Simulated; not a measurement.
# Cu2La2Se2O2, r2SCAN: a self-consistent calculation at fixed positions

Program: an electronic-structure code (development build), plane waves with its own PAW datasets. The cell is strained, with displaced atoms. It was generated, and needn't be a real material.

## Input

Lengths are in Å, energies in eV and positions fractional. Keys for the starting density, mixing and convergence are left out.

```yaml
crystal:
  lattice:
    - [3.957505, -0.04769, 0.047445]
    - [-0.04769, 3.997612, 0.07887]
    - [0.102628, 0.170601, 8.876583]
  atoms:
    - { symbol: Cu, position: [0.204115, 0.768894, 0.487886] }
    - { symbol: Cu, position: [0.75756, 0.234353, 0.51371] }
    - { symbol: La, position: [0.271889, 0.255407, 0.137614] }
    - { symbol: La, position: [0.746829, 0.756511, 0.859255] }
    - { symbol: Se, position: [0.28029, 0.23711, 0.670872] }
    - { symbol: Se, position: [0.74929, 0.766602, 0.33883] }
    - { symbol: O, position: [0.262532, 0.744383, 0.002396] }
    - { symbol: O, position: [0.758364, 0.258505, 0.993251] }
kpoints:
  mp_grid: { grid: [5, 5, 2], shift: [0.5, 0.0, 0.0] }
magnetization:
  spin_polarized: true
scf:
  occupations: { method: fermi_dirac, width: 0.0106 }
hamiltonian:
  pseudopotentials: { kind: paw }
  xc: r2scan
basis:
  ecutwfc: 500
```

## Result

- Free energy: -37897.4393 eV per cell, -4737.1799 eV per atom (its zero depends on the PAW datasets)
- Energy extrapolated to zero smearing: -37897.4393 eV per cell
- Valence electrons: 104
- k-points at the start of the run: 26
- Spin: collinear, with every site's spin moment under 0.01 μB

Electrons near each atom are the smooth valence density's integral over a sphere (radii in Å: Cu 1.40, La 1.40, Se 1.40, O 0.95). The spheres may overlap, only waves up to 11 Å⁻¹ are summed, and the values aren't ionic charges.

| Atom | Electrons |
|---|---|
| Cu 1 | 18.70 |
| Cu 2 | 18.69 |
| La 3 | 8.31 |
| La 4 | 8.33 |
| Se 5 | 15.28 |
| Se 6 | 15.32 |
| O 7 | 5.78 |
| O 8 | 5.78 |

Long-wave Fourier components of the smooth valence density, as its integral over the cell times exp(-iG·r), in electrons:

| h k l | d, Å | Re | Im |
|---|---|---|---|
| 0 0 1 | 8.870 | -27.9 | 0.94 |
| 0 0 2 | 4.435 | 28.3 | 0.73 |
| 0 1 0 | 3.994 | 5.48 | -0.06 |
| 1 0 0 | 3.956 | 1.86 | 0.95 |
| 0 1 1 | 3.697 | 10.7 | -0.59 |
| 1 0 1 | 3.646 | 5.21 | -3.19 |
| 0 1 -1 | 3.590 | -20.6 | -0.74 |
| 1 0 -1 | 3.581 | -14.7 | 0.37 |
| 0 1 2 | 3.028 | -29.6 | 1.62 |
| 1 0 2 | 2.988 | -16.6 | 4.11 |
| 0 0 3 | 2.957 | -4.38 | -1.40 |
| 1 0 -2 | 2.917 | 27.7 | -1.23 |
| 0 1 -2 | 2.912 | 31.8 | 0.46 |
| 1 -1 0 | 2.846 | -8.05 | -4.94 |

This state isn't known to be the ground state.
